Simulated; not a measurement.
# Ga2Ge2Li2, PBE: a self-consistent calculation at fixed positions

Program: an electronic-structure code (development build), plane waves with its own PAW datasets. The cell is strained, with displaced atoms. It was generated, and needn't be a real material.

## Input

Lengths are in Å, energies in eV and positions fractional. Keys for the starting density, mixing and convergence are left out.

```yaml
crystal:
  lattice:
    - [4.391006, -0.048651, 0.026148]
    - [-2.237636, 3.744882, -0.082342]
    - [0.042482, -0.129947, 6.863232]
  atoms:
    - { symbol: Ga, position: [0.266942, 0.661189, 0.075077] }
    - { symbol: Ga, position: [0.684955, 0.336257, 0.562917] }
    - { symbol: Ge, position: [0.349609, 0.711535, 0.44317] }
    - { symbol: Ge, position: [0.671348, 0.387673, 0.963104] }
    - { symbol: Li, position: [0.023082, 0.005143, 0.23528] }
    - { symbol: Li, position: [0.996531, 0.015084, 0.730771] }
kpoints:
  mp_grid: { grid: [5, 5, 3], shift: [0.5, 0.0, 0.5] }
magnetization:
  spin_polarized: false
scf:
  occupations: { method: fermi_dirac }
  lower_state_search: "off"
hamiltonian:
  pseudopotentials: { kind: paw }
  xc: pbe
basis:
  ecutwfc: 420
```

## Result

- Free energy: -16566.4894 eV per cell, -2761.0816 eV per atom (its zero depends on the PAW datasets)
- Energy extrapolated to zero smearing: -16566.4753 eV per cell
- Valence electrons: 60
- k-points at the start of the run: 38
- Spin: not polarised

Electrons near each atom are the smooth valence density's integral over a sphere (radii in Å: Ga 1.40, Ge 1.40, Li 1.40). The spheres may overlap, only waves up to 11 Å⁻¹ are summed, and the values aren't ionic charges.

| Atom | Electrons |
|---|---|
| Ga 1 | 12.10 |
| Ga 2 | 12.01 |
| Ge 3 | 12.97 |
| Ge 4 | 12.91 |
| Li 5 | 2.64 |
| Li 6 | 2.56 |

Long-wave Fourier components of the smooth valence density, as the integral over the cell of the density times exp(-iG·r), in electrons:

| h k l | d, Å | Re | Im |
|---|---|---|---|
| 0 0 1 | 6.859 | 0.01 | -2.37 |
| 1 -1 0 | 3.817 | -19.2 | -4.40 |
| 1 0 0 | 3.744 | -12.5 | -0.28 |
| 0 1 0 | 3.718 | -17.3 | 3.18 |
| 0 0 2 | 3.430 | 25.9 | -4.16 |
| 1 -1 1 | 3.378 | 12.8 | -1.61 |
| 0 1 -1 | 3.321 | -17.2 | -0.41 |
| 1 0 -1 | 3.299 | 16.4 | -0.04 |
| 1 -1 -1 | 3.295 | -7.76 | -7.75 |
| 1 0 1 | 3.274 | -9.53 | -0.08 |
| 0 1 1 | 3.219 | 6.59 | -1.50 |
| 1 -1 2 | 2.589 | -17.6 | -0.90 |
| 0 1 -2 | 2.569 | -13.9 | -0.84 |
| 1 0 -2 | 2.541 | -13.4 | 5.13 |

This state isn't known to be the ground state.
